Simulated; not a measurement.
# TlF11PdZr2, PBE: a self-consistent calculation at fixed positions

Program: an electronic-structure code (development build), plane waves with its own PAW datasets. The cell is a known structure type with other elements put in, then strained and with its atoms displaced. It was generated, and needn't be a real material.

## Input

Lengths are in Å, energies in eV and positions fractional. Keys for the starting density, mixing and convergence are left out.

```yaml
crystal:
  lattice:
    - [4.770602, 3.557629, 0.012504]
    - [4.796265, -3.591955, -0.01875]
    - [3.469524, -0.04385, -7.149427]
  atoms:
    - { symbol: Tl, position: [0.045168, 0.989449, 0.992943] }
    - { symbol: F, position: [0.225629, 0.812761, 0.680484] }
    - { symbol: F, position: [0.195408, 0.761981, 0.298784] }
    - { symbol: F, position: [0.747783, 0.195191, 0.327441] }
    - { symbol: F, position: [0.798581, 0.240497, 0.697849] }
    - { symbol: Pd, position: [0.010918, 0.026467, 0.519764] }
    - { symbol: F, position: [0.297517, 0.249961, 0.870944] }
    - { symbol: F, position: [0.745223, 0.748627, 0.109505] }
    - { symbol: F, position: [0.366411, 0.666574, 0.011148] }
    - { symbol: F, position: [0.641604, 0.355812, 0.010624] }
    - { symbol: Zr, position: [0.521351, 0.488242, 0.751715] }
    - { symbol: Zr, position: [0.563011, 0.476322, 0.228377] }
    - { symbol: F, position: [0.238138, 0.232329, 0.353264] }
    - { symbol: F, position: [0.751294, 0.71522, 0.669329] }
    - { symbol: F, position: [0.51402, 0.487329, 0.496594] }
kpoints:
  mp_grid: { grid: [4, 3, 3], shift: [0.0, 0.5, 0.5] }
magnetization:
  spin_polarized: false
scf:
  occupations: { method: gaussian, width: 0.014 }
  lower_state_search: "off"
hamiltonian:
  pseudopotentials: { kind: paw }
  xc: pbe
basis:
  ecutwfc: 420
```

## Result

- Free energy: -35685.7949 eV per cell, -2379.0530 eV per atom (its zero depends on the PAW datasets)
- Energy extrapolated to zero smearing: -35685.7941 eV per cell
- Valence electrons: 132
- k-points at the start of the run: 19
- Spin: not polarised

Electrons near each atom are the smooth valence density's integral over a sphere (radii in Å: Tl 1.40, F 0.96, Pd 1.40, Zr 1.40). The spheres may overlap, only waves up to 11 Å⁻¹ are summed, and the values aren't ionic charges.

| Atom | Electrons |
|---|---|
| Tl 1 | 11.28 |
| F 2 | 6.71 |
| F 3 | 6.64 |
| F 4 | 6.81 |
| F 5 | 6.78 |
| Pd 6 | 17.20 |
| F 7 | 6.75 |
| F 8 | 6.72 |
| F 9 | 6.74 |
| F 10 | 6.80 |
| Zr 11 | 10.36 |
| Zr 12 | 10.59 |
| F 13 | 6.70 |
| F 14 | 6.71 |
| F 15 | 6.78 |

Long-wave Fourier components of the smooth valence density, as its integral over the cell times exp(-iG·r), in electrons:

| h k l | d, Å | Re | Im |
|---|---|---|---|
| 0 0 1 | 7.147 | -4.42 | 2.72 |
| 0 1 0 | 5.506 | -1.25 | -3.92 |
| 1 0 0 | 5.492 | -3.38 | 1.80 |
| 0 1 1 | 5.130 | -9.39 | 6.97 |
| 1 0 1 | 5.073 | -11.9 | 0.90 |
| 1 1 1 | 4.705 | -4.66 | 2.82 |
| 1 1 0 | 4.302 | 56.4 | -8.94 |
| 1 0 -1 | 3.875 | -10.9 | -1.72 |
| 0 1 -1 | 3.860 | -7.82 | 4.24 |
| 1 1 2 | 3.640 | 4.46 | -9.37 |
| 1 -1 0 | 3.575 | 37.3 | -12.2 |
| 0 0 2 | 3.574 | 4.30 | -4.54 |
| 0 1 2 | 3.488 | 41.2 | 0.96 |
| 1 0 2 | 3.456 | 35.2 | -7.15 |

This state isn't known to be the ground state.
